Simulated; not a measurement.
# Nd2Sb4Cu2, PBE: a self-consistent calculation at fixed positions

Program: an electronic-structure code (development build), plane waves with its own PAW datasets. The cell is strained, with displaced atoms. It was generated, and needn't be a real material.

## Input

Lengths are in Å, energies in eV and positions fractional. Keys for the starting density, mixing and convergence are left out.

```yaml
crystal:
  lattice:
    - [4.239047, -0.010571, -0.008924]
    - [-0.010571, 4.243551, -0.030209]
    - [-0.020945, -0.0709, 9.842467]
  atoms:
    - { symbol: Nd, position: [0.241785, 0.268462, 0.258452] }
    - { symbol: Nd, position: [0.765143, 0.730359, 0.758832] }
    - { symbol: Sb, position: [0.30354, 0.252556, 0.645822] }
    - { symbol: Sb, position: [0.767594, 0.784125, 0.343368] }
    - { symbol: Sb, position: [0.771308, 0.212973, 0.492288] }
    - { symbol: Sb, position: [0.293597, 0.77923, 0.499307] }
    - { symbol: Cu, position: [0.740872, 0.245996, 0.997763] }
    - { symbol: Cu, position: [0.203845, 0.707948, 0.003715] }
kpoints:
  mp_grid: { grid: [4, 4, 2], shift: [0.0, 0.5, 0.5] }
magnetization:
  spin_polarized: false
scf:
  occupations: { method: fermi_dirac }
  lower_state_search: "off"
hamiltonian:
  pseudopotentials: { kind: paw }
  xc: pbe
basis:
  ecutwfc: 420
```

## Result

- Free energy: -53837.0868 eV per cell, -6729.6358 eV per atom (its zero depends on the PAW datasets)
- Energy extrapolated to zero smearing: -53836.5032 eV per cell
- Valence electrons: 126
- k-points at the start of the run: 16
- Spin: not polarised

Electrons near each atom are the smooth valence density's integral over a sphere (radii in Å: Nd 1.40, Sb 1.40, Cu 1.40). The spheres may overlap, only waves up to 11 Å⁻¹ are summed, and the values aren't ionic charges.

| Atom | Electrons |
|---|---|
| Nd 1 | 11.71 |
| Nd 2 | 11.63 |
| Sb 3 | 13.69 |
| Sb 4 | 13.76 |
| Sb 5 | 13.91 |
| Sb 6 | 13.84 |
| Cu 7 | 18.16 |
| Cu 8 | 18.16 |

Long-wave Fourier components of the smooth valence density, as its integral over the cell times exp(-iG·r), in electrons:

| h k l | d, Å | Re | Im |
|---|---|---|---|
| 0 0 1 | 9.842 | -7.61 | -1.49 |
| 0 0 2 | 4.921 | 30.0 | 2.67 |
| 0 1 0 | 4.243 | 0.75 | -0.74 |
| 1 0 0 | 4.239 | 1.12 | 1.49 |
| 0 1 -1 | 3.917 | -9.62 | 3.14 |
| 1 0 -1 | 3.899 | 7.06 | 5.20 |
| 1 0 1 | 3.887 | 6.25 | -2.06 |
| 0 1 1 | 3.876 | -9.06 | -1.16 |
| 0 0 3 | 3.280 | 29.7 | -0.05 |
| 0 1 -2 | 3.236 | 16.7 | -3.76 |
| 1 0 -2 | 3.219 | 20.4 | -4.45 |
| 1 0 2 | 3.205 | -17.2 | 3.47 |
| 0 1 2 | 3.191 | -14.1 | 0.70 |
| 1 -1 0 | 3.006 | -16.1 | 0.97 |

This state isn't known to be the ground state.
